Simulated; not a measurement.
# CuF3, PBE: a self-consistent calculation at fixed positions

Program: an electronic-structure code (development build), plane waves with its own PAW datasets. The system is an isolated atom, molecule or cluster in a periodic box.

## Input

Lengths are in Å, energies in eV and positions fractional. Keys for the starting density, mixing and convergence are left out.

```yaml
crystal:
  lattice:
    - [14.918489, 0.0, 0.0]
    - [0.0, 14.918489, 0.0]
    - [0.0, 0.0, 14.918489]
  atoms:
    - { symbol: Cu, position: [0.5, 0.5, 0.5] }
    - { symbol: F, position: [0.614114373, 0.5, 0.5] }
    - { symbol: F, position: [0.442942813, 0.598825946, 0.5] }
    - { symbol: F, position: [0.442942813, 0.401174054, 0.5] }
kpoints:
  mp_grid: { grid: [1, 1, 1], shift: [0.0, 0.0, 0.0] }
magnetization:
  spin_polarized: false
scf:
  occupations: { method: fermi_dirac }
  lower_state_search: "off"
hamiltonian:
  pseudopotentials: { kind: paw }
  xc: pbe
basis:
  ecutwfc: 420
```

## Result

- Free energy: -9045.3778 eV per cell, -2261.3444 eV per atom (its zero depends on the PAW datasets)
- Energy extrapolated to zero smearing: -9045.2367 eV per cell
- Valence electrons: 40
- k-points at the start of the run: 1
- Spin: not polarised

Electrons near each atom are the smooth valence density's integral over a sphere (radii in Å: Cu 1.40, F 0.96). The spheres may overlap, only waves up to 11 Å⁻¹ are summed, and the values aren't ionic charges.

| Atom | Electrons |
|---|---|
| Cu 1 | 20.16 |
| F 2 | 6.64 |
| F 3 | 6.64 |
| F 4 | 6.64 |

Long-wave Fourier components of the smooth valence density, as its integral over the cell times exp(-iG·r), in electrons:

| h k l | d, Å | Re | Im |
|---|---|---|---|
| 0 0 1 | 14.918 | -39.5 | 0.00 |
| 0 1 0 | 14.918 | -36.8 | 0.00 |
| 1 0 0 | 14.918 | -36.8 | -0.32 |
| 0 1 1 | 10.549 | 36.4 | 0.00 |
| 0 1 -1 | 10.549 | 36.4 | 0.00 |
| 1 0 1 | 10.549 | 36.4 | 0.32 |
| 1 0 -1 | 10.549 | 36.4 | 0.32 |
| 1 1 0 | 10.549 | 33.9 | -0.61 |
| 1 -1 0 | 10.549 | 33.9 | -0.61 |
| 1 1 1 | 8.613 | -33.5 | 0.60 |
| 1 1 -1 | 8.613 | -33.5 | 0.60 |
| 1 -1 1 | 8.613 | -33.5 | 0.60 |
| 1 -1 -1 | 8.613 | -33.5 | 0.60 |
| 0 0 2 | 7.459 | 38.1 | 0.00 |

This state isn't known to be the ground state.
